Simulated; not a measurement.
# CaHfO3, PBE with spin-orbit coupling: a self-consistent calculation at fixed positions

Program: an electronic-structure code (development build), plane waves with its own PAW datasets. The cell is a known structure type with other elements put in, at an estimated volume, with no exact symmetry. It was generated, and needn't be a real material.

## Input

Lengths are in Å, energies in eV and positions fractional. Keys for the starting density, mixing and convergence are left out.

```yaml
crystal:
  lattice:
    - [3.93140151, -0.05201934, -0.07816943]
    - [-0.05201934, 3.84306487, -0.13238452]
    - [-0.07816943, -0.13238452, 3.96342425]
  atoms:
    - { symbol: Ca, position: [0.006874, 0.999927, 1.4e-05] }
    - { symbol: Hf, position: [0.482621, 0.510658, 0.502225] }
    - { symbol: O, position: [0.50385, 0.491875, 0.021217] }
    - { symbol: O, position: [0.004295, 0.50584, 0.508169] }
    - { symbol: O, position: [0.505817, 0.993554, 0.50288] }
kpoints:
  mp_grid: { grid: [5, 5, 5], shift: [0.0, 0.5, 0.0] }
magnetization:
  noncollinear: true
  spin_orbit: true
scf:
  occupations: { method: fermi_dirac }
hamiltonian:
  pseudopotentials: { kind: paw_fr }
  xc: pbe
basis:
  ecutwfc: 420
```

## Result

- Free energy: -19266.3681 eV per cell, -3853.2736 eV per atom (its zero depends on the PAW datasets)
- Energy extrapolated to zero smearing: -19266.3681 eV per cell
- Valence electrons: 54
- k-points at the start of the run: 63
- Spin: spinor wavefunctions, with every site's spin moment under 0.01 μB

Electrons near each atom are the smooth valence density's integral over a sphere (radii in Å: Ca 1.40, Hf 1.40, O 0.95). The spheres may overlap, only waves up to 11 Å⁻¹ are summed, and the values aren't ionic charges.

| Atom | Electrons |
|---|---|
| Ca 1 | 8.35 |
| Hf 2 | 25.52 |
| O 3 | 5.85 |
| O 4 | 5.87 |
| O 5 | 5.91 |

Long-wave Fourier components of the smooth valence density, as the integral over the cell of the density times exp(-iG·r), in electrons:

| h k l | d, Å | Re | Im |
|---|---|---|---|
| 0 0 1 | 3.954 | -18.6 | -0.05 |
| 1 0 0 | 3.928 | -18.4 | -2.31 |
| 0 1 0 | 3.835 | -18.3 | 1.47 |
| 0 1 -1 | 2.853 | 17.8 | -1.91 |
| 1 0 -1 | 2.846 | 17.7 | 1.17 |
| 1 -1 0 | 2.784 | 17.2 | 2.65 |
| 1 0 1 | 2.731 | 17.2 | 2.11 |
| 1 1 0 | 2.705 | 17.1 | 0.85 |
| 0 1 1 | 2.663 | 16.8 | -1.42 |
| 1 1 -1 | 2.317 | 1.13 | -0.36 |
| 1 -1 1 | 2.299 | 1.20 | -3.74 |
| 1 -1 -1 | 2.255 | 1.26 | -2.60 |
| 1 1 1 | 2.157 | 0.78 | -1.34 |
| 0 0 2 | 1.977 | 24.6 | -1.59 |

This state isn't known to be the ground state.
